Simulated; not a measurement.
# Mg2Sb2Ba, r2SCAN: a self-consistent calculation at fixed positions

Program: an electronic-structure code (development build), plane waves with its own PAW datasets. The cell is strained, with displaced atoms. It was generated, and needn't be a real material.

## Input

Lengths are in Å, energies in eV and positions fractional. Keys for the starting density, mixing and convergence are left out.

```yaml
crystal:
  lattice:
    - [2.379932, 4.191539, 0.023538]
    - [-2.461142, 4.238426, 0.023882]
    - [-0.000584, 0.046492, 8.192501]
  atoms:
    - { symbol: Mg, position: [0.391091, 0.319933, 0.625175] }
    - { symbol: Mg, position: [0.616012, 0.693188, 0.38912] }
    - { symbol: Sb, position: [0.313418, 0.325586, 0.266885] }
    - { symbol: Sb, position: [0.67885, 0.661157, 0.735298] }
    - { symbol: Ba, position: [0.970356, 0.006083, 0.995724] }
kpoints:
  mp_grid: { grid: [4, 4, 3], shift: [0.5, 0.0, 0.5] }
magnetization:
  spin_polarized: false
scf:
  occupations: { method: fermi_dirac }
  lower_state_search: "off"
hamiltonian:
  pseudopotentials: { kind: paw }
  xc: r2scan
basis:
  ecutwfc: 500
```

## Result

- Free energy: -22820.1709 eV per cell, -4564.0342 eV per atom (its zero depends on the PAW datasets)
- Energy extrapolated to zero smearing: -22820.1707 eV per cell
- Valence electrons: 60
- k-points at the start of the run: 24
- Spin: not polarised

Electrons near each atom are the smooth valence density's integral over a sphere (radii in Å: Mg 1.40, Sb 1.40, Ba 1.40). The spheres may overlap, only waves up to 11 Å⁻¹ are summed, and the values aren't ionic charges.

| Atom | Electrons |
|---|---|
| Mg 1 | 8.81 |
| Mg 2 | 8.81 |
| Sb 3 | 13.23 |
| Sb 4 | 13.27 |
| Ba 5 | 7.34 |

Long-wave Fourier components of the smooth valence density, as its integral over the cell times exp(-iG·r), in electrons:

| h k l | d, Å | Re | Im |
|---|---|---|---|
| 0 0 1 | 8.192 | -8.15 | 0.83 |
| 0 1 0 | 4.233 | -12.0 | -0.42 |
| 1 1 0 | 4.214 | -12.8 | 0.22 |
| 1 0 0 | 4.163 | -16.1 | 1.05 |
| 0 0 2 | 4.096 | -15.2 | 0.47 |
| 0 1 1 | 3.769 | 1.44 | -1.87 |
| 1 1 1 | 3.765 | 16.5 | 2.62 |
| 0 1 -1 | 3.752 | 18.9 | 0.62 |
| 1 1 -1 | 3.730 | 2.37 | -0.81 |
| 1 0 1 | 3.720 | 1.73 | -0.35 |
| 1 0 -1 | 3.703 | 26.3 | 1.41 |
| 1 1 2 | 2.954 | 23.4 | -0.92 |
| 0 1 2 | 2.952 | 1.58 | 2.13 |
| 0 1 -2 | 2.935 | 21.1 | 0.57 |

This state isn't known to be the ground state.
